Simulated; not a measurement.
# Sn, PBE: a self-consistent calculation at fixed positions

Program: an electronic-structure code (development build), plane waves with its own PAW datasets. The system is an isolated atom, molecule or cluster in a periodic box.

## Input

Lengths are in Å, energies in eV and positions fractional. Keys for the starting density, mixing and convergence are left out.

```yaml
crystal:
  lattice:
    - [8.686631, 0.0, 0.0]
    - [0.0, 8.559489, 0.0]
    - [0.0, 0.0, 8.163764]
  atoms:
    - { symbol: Sn, position: [0.5, 0.5, 0.5], spin: 2.0 }
kpoints:
  mp_grid: { grid: [1, 1, 1], shift: [0.0, 0.0, 0.0] }
magnetization:
  spin_polarized: true
scf:
  occupations: { method: fermi_dirac }
hamiltonian:
  pseudopotentials: { kind: paw }
  xc: pbe
basis:
  ecutwfc: 420
```

## Result

- Free energy: -6021.1859 eV per cell, -6021.1859 eV per atom (its zero depends on the PAW datasets)
- Energy extrapolated to zero smearing: -6021.0905 eV per cell
- Valence electrons: 14
- k-points at the start of the run: 1
- Spin: collinear
- Total spin moment of the cell: about 2.0 μB

Electrons near each atom are the smooth valence density's integral over a sphere (radii in Å: Sn 1.40). The spheres may overlap, only waves up to 11 Å⁻¹ are summed, and the values aren't ionic charges. The spin moments are the program's own, from other spheres that don't overlap.

| Atom | Electrons | Spin moment, μB |
|---|---|---|
| Sn 1 | 11.97 | 1.98 |

Long-wave Fourier components of the smooth valence density, as its integral over the cell times exp(-iG·r), in electrons:

| h k l | d, Å | Re | Im |
|---|---|---|---|
| 1 0 0 | 8.687 | -12.9 | 0.00 |
| 0 1 0 | 8.559 | -12.8 | 0.00 |
| 0 0 1 | 8.164 | -12.7 | 0.00 |
| 1 1 0 | 6.097 | 11.9 | 0.00 |
| 1 -1 0 | 6.097 | 11.9 | 0.00 |
| 1 0 1 | 5.949 | 11.8 | 0.00 |
| 1 0 -1 | 5.949 | 11.8 | 0.00 |
| 0 1 1 | 5.908 | 11.8 | 0.00 |
| 0 1 -1 | 5.908 | 11.8 | 0.00 |
| 1 1 1 | 4.885 | -11.0 | 0.00 |
| 1 1 -1 | 4.885 | -11.0 | 0.00 |
| 1 -1 1 | 4.885 | -11.0 | 0.00 |
| 1 -1 -1 | 4.885 | -11.0 | 0.00 |
| 2 0 0 | 4.343 | 10.4 | 0.00 |

This state isn't known to be the ground state.
